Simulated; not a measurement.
# C2O2H4, r2SCAN: a self-consistent calculation at fixed positions

Program: an electronic-structure code (development build), plane waves with its own PAW datasets. The system is an isolated atom, molecule or cluster in a periodic box.

## Input

Lengths are in Å, energies in eV and positions fractional. Keys for the starting density, mixing and convergence are left out.

```yaml
crystal:
  lattice:
    - [15.495876, 0.0, 0.0]
    - [0.0, 13.57167, 0.0]
    - [0.0, 0.0, 14.821848]
  atoms:
    - { symbol: C, position: [0.427709241, 0.480318904, 0.457117145] }
    - { symbol: O, position: [0.509738545, 0.440861519, 0.46635341] }
    - { symbol: C, position: [0.561467004, 0.473126998, 0.534307223] }
    - { symbol: O, position: [0.613882607, 0.545980668, 0.514773906] }
    - { symbol: H, position: [0.386117393, 0.456613053, 0.403676193] }
    - { symbol: H, position: [0.436797832, 0.559138481, 0.443063543] }
    - { symbol: H, position: [0.394842232, 0.473605275, 0.515711867] }
    - { symbol: H, position: [0.548595882, 0.461515332, 0.596323807] }
kpoints:
  mp_grid: { grid: [1, 1, 1], shift: [0.0, 0.0, 0.0] }
magnetization:
  spin_polarized: false
scf:
  occupations: { method: fermi_dirac }
  lower_state_search: "off"
hamiltonian:
  pseudopotentials: { kind: paw }
  xc: r2scan
total_charge: 1
basis:
  ecutwfc: 500
```

## Result

- Free energy: -1691.7959 eV per cell, -211.4745 eV per atom (its zero depends on the PAW datasets)
- Energy extrapolated to zero smearing: -1691.7166 eV per cell
- Valence electrons: 23
- k-points at the start of the run: 1
- Spin: not polarised

Electrons near each atom are the smooth valence density's integral over a sphere (radii in Å: C 1.06, O 0.95, H 0.66). The spheres may overlap, only waves up to 11 Å⁻¹ are summed, and the values aren't ionic charges.

| Atom | Electrons |
|---|---|
| C 1 | 4.91 |
| O 2 | 5.95 |
| C 3 | 5.06 |
| O 4 | 5.62 |
| H 5 | 0.87 |
| H 6 | 0.83 |
| H 7 | 0.98 |
| H 8 | 1.05 |

Long-wave Fourier components of the smooth valence density, as its integral over the cell times exp(-iG·r), in electrons:

| h k l | d, Å | Re | Im |
|---|---|---|---|
| 1 0 0 | 15.496 | -20.0 | 2.75 |
| 0 0 1 | 14.822 | -21.9 | -1.19 |
| 0 1 0 | 13.572 | -21.7 | -1.76 |
| 1 0 1 | 10.711 | 17.6 | -1.63 |
| 1 0 -1 | 10.711 | 20.5 | -3.95 |
| 1 1 0 | 10.210 | 17.9 | -0.58 |
| 1 -1 0 | 10.210 | 19.9 | -4.54 |
| 0 1 1 | 10.009 | 20.1 | 2.69 |
| 0 1 -1 | 10.009 | 21.1 | 0.52 |
| 1 1 1 | 8.408 | -15.1 | -0.26 |
| 1 1 -1 | 8.408 | -18.8 | 1.78 |
| 1 -1 1 | 8.408 | -18.0 | 3.34 |
| 1 -1 -1 | 8.408 | -19.9 | 5.52 |
| 2 0 0 | 7.748 | 12.6 | -4.08 |

This state isn't known to be the ground state.
